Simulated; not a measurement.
# V2Se4Cd, PBE with spin-orbit coupling: a self-consistent calculation at fixed positions

Program: an electronic-structure code (development build), plane waves with its own PAW datasets. The cell is a known structure type with other elements put in, at an estimated volume. It was generated, and needn't be a real material.

## Input

Lengths are in Å, energies in eV and positions fractional. Keys for the starting density, mixing and convergence are left out.

```yaml
crystal:
  lattice:
    - [0.0, 5.159457, 0.0]
    - [5.159457, 0.0, 0.0]
    - [2.579729, 2.579729, -4.990797]
  atoms:
    - { symbol: V, position: [0.75, 0.25, 0.5], spin: 2, spin_axis: [0.0, 1.0, 0.0] }
    - { symbol: Se, position: [0.3738, 0.4384, 0.7104] }
    - { symbol: Se, position: [0.5616, 0.0842, 0.2896] }
    - { symbol: Se, position: [0.9158, 0.8512, 0.7104] }
    - { symbol: Se, position: [0.1488, 0.6262, 0.2896] }
    - { symbol: V, position: [0.5, 0.5, 0.0], spin: 2, spin_axis: [0.0, 1.0, 0.0] }
    - { symbol: Cd, position: [0.0, 0.0, 0.0] }
kpoints:
  mp_grid: { grid: [4, 4, 4], shift: [0.0, 0.0, 0.5] }
magnetization:
  noncollinear: true
  spin_orbit: true
scf:
  occupations: { method: gaussian, width: 0.0236 }
hamiltonian:
  pseudopotentials: { kind: paw_fr }
  xc: pbe
basis:
  ecutwfc: 420
```

## Result

- Free energy: -35959.3526 eV per cell, -5137.0504 eV per atom (its zero depends on the PAW datasets)
- Energy extrapolated to zero smearing: -35959.3517 eV per cell
- Valence electrons: 110
- k-points at the start of the run: 40
- Spin: spinor wavefunctions
- Total spin moment of the cell: about (0.0, 3.8, 0.0) μB

Electrons near each atom are the smooth valence density's integral over a sphere (radii in Å: V 1.40, Se 1.40, Cd 1.40). The spheres may overlap, only waves up to 11 Å⁻¹ are summed, and the values aren't ionic charges. The spin moments are the program's own, under a smooth weight round each atom that overlaps its neighbours', so an atom can show some of a neighbour's spin and they needn't add up to the total.

| Atom | Electrons | Spin moment (x, y, z), μB |
|---|---|---|
| V 1 | 12.54 | 0.01, 1.65, 0.00 |
| Se 2 | 15.42 | 0.00, 0.02, 0.00 |
| Se 3 | 15.42 | 0.00, 0.02, 0.00 |
| Se 4 | 15.42 | 0.00, 0.02, 0.00 |
| Se 5 | 15.42 | 0.00, 0.02, 0.00 |
| V 6 | 12.69 | 0.00, 1.46, 0.00 |
| Cd 7 | 19.18 | 0.00, 0.02, 0.00 |

Long-wave Fourier components of the smooth valence density, as its integral over the cell times exp(-iG·r), in electrons:

| h k l | d, Å | Re | Im |
|---|---|---|---|
| 0 0 1 | 4.991 | 3.51 | 0.00 |
| 0 1 1 | 4.583 | 3.74 | 2.03 |
| 1 0 0 | 4.583 | 3.74 | 2.03 |
| 1 0 1 | 4.583 | 3.74 | -2.03 |
| 0 1 0 | 4.583 | 3.74 | -2.03 |
| 1 1 1 | 3.648 | 13.3 | 0.00 |
| 1 -1 0 | 3.648 | 13.3 | 0.00 |
| 1 1 0 | 2.945 | 30.1 | 40.0 |
| 1 -1 -1 | 2.945 | 30.1 | -40.0 |
| 1 1 2 | 2.945 | 30.1 | -40.0 |
| 1 -1 1 | 2.945 | 30.1 | 40.0 |
| 0 1 2 | 2.796 | 7.50 | -11.3 |
| 0 1 -1 | 2.796 | 7.50 | 11.3 |
| 1 0 2 | 2.796 | 7.50 | 11.3 |

This state isn't known to be the ground state.
